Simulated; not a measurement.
# KMoF6Cs2, r2SCAN: a self-consistent calculation at fixed positions

Program: an electronic-structure code (development build), plane waves with its own PAW datasets. The cell is a known structure type with other elements put in, at an estimated volume. It was generated, and needn't be a real material.

## Input

Lengths are in Å, energies in eV and positions fractional. Keys for the starting density, mixing and convergence are left out.

```yaml
crystal:
  lattice:
    - [0.0, 4.58326941, 4.58326941]
    - [4.58326941, 0.0, 4.58326941]
    - [4.58326941, 4.58326941, 0.0]
  atoms:
    - { symbol: K, position: [0.5, 0.5, 0.5] }
    - { symbol: Mo, position: [0.0, 0.0, 0.0] }
    - { symbol: F, position: [0.785, 0.215, 0.215] }
    - { symbol: F, position: [0.215, 0.785, 0.215] }
    - { symbol: F, position: [0.215, 0.785, 0.785] }
    - { symbol: F, position: [0.785, 0.215, 0.785] }
    - { symbol: F, position: [0.215, 0.215, 0.785] }
    - { symbol: F, position: [0.785, 0.785, 0.215] }
    - { symbol: Cs, position: [0.25, 0.25, 0.25] }
    - { symbol: Cs, position: [0.75, 0.75, 0.75] }
kpoints:
  mp_grid: { grid: [4, 4, 4], shift: [0.0, 0.0, 0.0] }
magnetization:
  spin_polarized: false
scf:
  occupations: { method: tetrahedron }
  lower_state_search: "off"
hamiltonian:
  pseudopotentials: { kind: paw }
  xc: r2scan
basis:
  ecutwfc: 500
```

## Result

- Free energy: -22749.8820 eV per cell, -2274.9882 eV per atom (its zero depends on the PAW datasets)
- Valence electrons: 83
- k-points at the start of the run: 8
- Spin: not polarised

Electrons near each atom are the smooth valence density's integral over a sphere (radii in Å: K 1.40, Mo 1.40, F 0.96, Cs 1.40). The spheres may overlap, only waves up to 11 Å⁻¹ are summed, and the values aren't ionic charges.

| Atom | Electrons |
|---|---|
| K 1 | 7.87 |
| Mo 2 | 13.33 |
| F 3 | 6.77 |
| F 4 | 6.77 |
| F 5 | 6.77 |
| F 6 | 6.77 |
| F 7 | 6.77 |
| F 8 | 6.77 |
| Cs 9 | 6.68 |
| Cs 10 | 6.68 |

Long-wave Fourier components of the smooth valence density, as its integral over the cell times exp(-iG·r), in electrons:

| h k l | d, Å | Re | Im |
|---|---|---|---|
| 0 0 1 | 5.292 | 12.6 | 0.00 |
| 0 1 0 | 5.292 | 12.6 | 0.00 |
| 1 0 0 | 5.292 | 12.6 | 0.00 |
| 1 1 1 | 5.292 | 12.6 | 0.00 |
| 0 1 1 | 4.583 | 20.4 | 0.00 |
| 1 0 1 | 4.583 | 20.4 | 0.00 |
| 1 1 0 | 4.583 | 20.4 | 0.00 |
| 0 1 -1 | 3.241 | 11.2 | 0.00 |
| 1 0 -1 | 3.241 | 11.2 | 0.00 |
| 1 1 2 | 3.241 | 11.2 | 0.00 |
| 1 2 1 | 3.241 | 11.2 | 0.00 |
| 1 -1 0 | 3.241 | 11.2 | 0.00 |
| 2 1 1 | 3.241 | 11.2 | 0.00 |
| 0 1 2 | 2.764 | 0.49 | 0.00 |

This state isn't known to be the ground state.
